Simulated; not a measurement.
# SnSe4Cu2Hg, PBE +U with spin-orbit coupling: a self-consistent calculation at fixed positions

Program: an electronic-structure code (development build), plane waves with its own PAW datasets. The cell is strained, with displaced atoms. It was generated, and needn't be a real material.

## Input

Lengths are in Å, energies in eV and positions fractional. Keys for the starting density, mixing and convergence are left out.

```yaml
crystal:
  lattice:
    - [0.034389, 5.954969, -0.029517]
    - [6.014487, 0.034389, 0.027889]
    - [2.997122, 3.02359, -5.764599]
  atoms:
    - { symbol: Sn, position: [0.497663, 0.485037, 0.998694] }
    - { symbol: Se, position: [0.402729, 0.411958, 0.710021] }
    - { symbol: Se, position: [0.600944, 0.122233, 0.278833] }
    - { symbol: Se, position: [0.888128, 0.882492, 0.721593] }
    - { symbol: Se, position: [0.125592, 0.597313, 0.280145] }
    - { symbol: Cu, position: [0.750343, 0.24275, 0.509269], spin: 1, spin_axis: [0.41823, 0.42192, -0.80441] }
    - { symbol: Cu, position: [0.249706, 0.745102, 0.495806], spin: 1, spin_axis: [0.41823, 0.42192, -0.80441] }
    - { symbol: Hg, position: [0.001052, 0.009509, 0.997318] }
kpoints:
  mp_grid: { grid: [4, 4, 3], shift: [0.0, 0.5, 0.0] }
magnetization:
  noncollinear: true
  spin_orbit: true
scf:
  occupations: { method: cold, width: 0.0361 }
hamiltonian:
  pseudopotentials: { kind: paw_fr }
  xc: pbe
  hubbard:
    projectors: all-electron-ortho-atomic
    sites: [{ species: Cu, l: d, u_eff: 5.43 }]
total_charge: -1
basis:
  ecutwfc: 420
```

## Result

- Free energy: -55000.9460 eV per cell, -6875.1182 eV per atom (its zero depends on the PAW datasets)
- Energy extrapolated to zero smearing: -55000.9457 eV per cell
- Valence electrons: 137
- k-points at the start of the run: 48
- Spin: spinor wavefunctions, with every site's spin moment under 0.01 μB

Electrons near each atom are the smooth valence density's integral over a sphere (radii in Å: Sn 1.40, Se 1.40, Cu 1.40, Hg 1.40). The spheres may overlap, only waves up to 11 Å⁻¹ are summed, and the values aren't ionic charges.

| Atom | Electrons |
|---|---|
| Sn 1 | 12.36 |
| Se 2 | 15.16 |
| Se 3 | 15.16 |
| Se 4 | 15.12 |
| Se 5 | 15.14 |
| Cu 6 | 18.62 |
| Cu 7 | 18.68 |
| Hg 8 | 18.59 |

Eigenvalues of the Hubbard occupation matrices (spin and orbital together):

- Cu 6 3d: 0.98 0.98 0.99 0.99 0.99 0.99 0.99 0.99 0.99 0.99
- Cu 7 3d: 0.98 0.98 0.99 0.99 0.99 0.99 0.99 0.99 0.99 0.99

Long-wave Fourier components of the smooth valence density, as its integral over the cell times exp(-iG·r), in electrons:

| h k l | d, Å | Re | Im |
|---|---|---|---|
| 0 0 1 | 5.763 | -17.3 | 0.77 |
| 0 1 0 | 5.353 | 2.96 | -1.67 |
| 1 0 1 | 5.312 | 2.49 | 1.52 |
| 0 1 1 | 5.311 | 4.52 | -1.43 |
| 1 0 0 | 5.269 | 3.51 | -0.89 |
| 1 1 1 | 4.256 | -7.10 | 0.65 |
| 1 -1 0 | 4.207 | -6.99 | 2.13 |
| 1 1 2 | 3.425 | 52.5 | -45.5 |
| 1 1 0 | 3.423 | 55.7 | 46.9 |
| 1 -1 1 | 3.421 | 53.0 | 44.3 |
| 1 -1 -1 | 3.376 | 52.2 | -46.7 |
| 0 1 -1 | 3.252 | 7.47 | -1.51 |
| 1 0 2 | 3.243 | 8.50 | 1.22 |
| 0 1 2 | 3.224 | 4.17 | -0.75 |

This state isn't known to be the ground state.
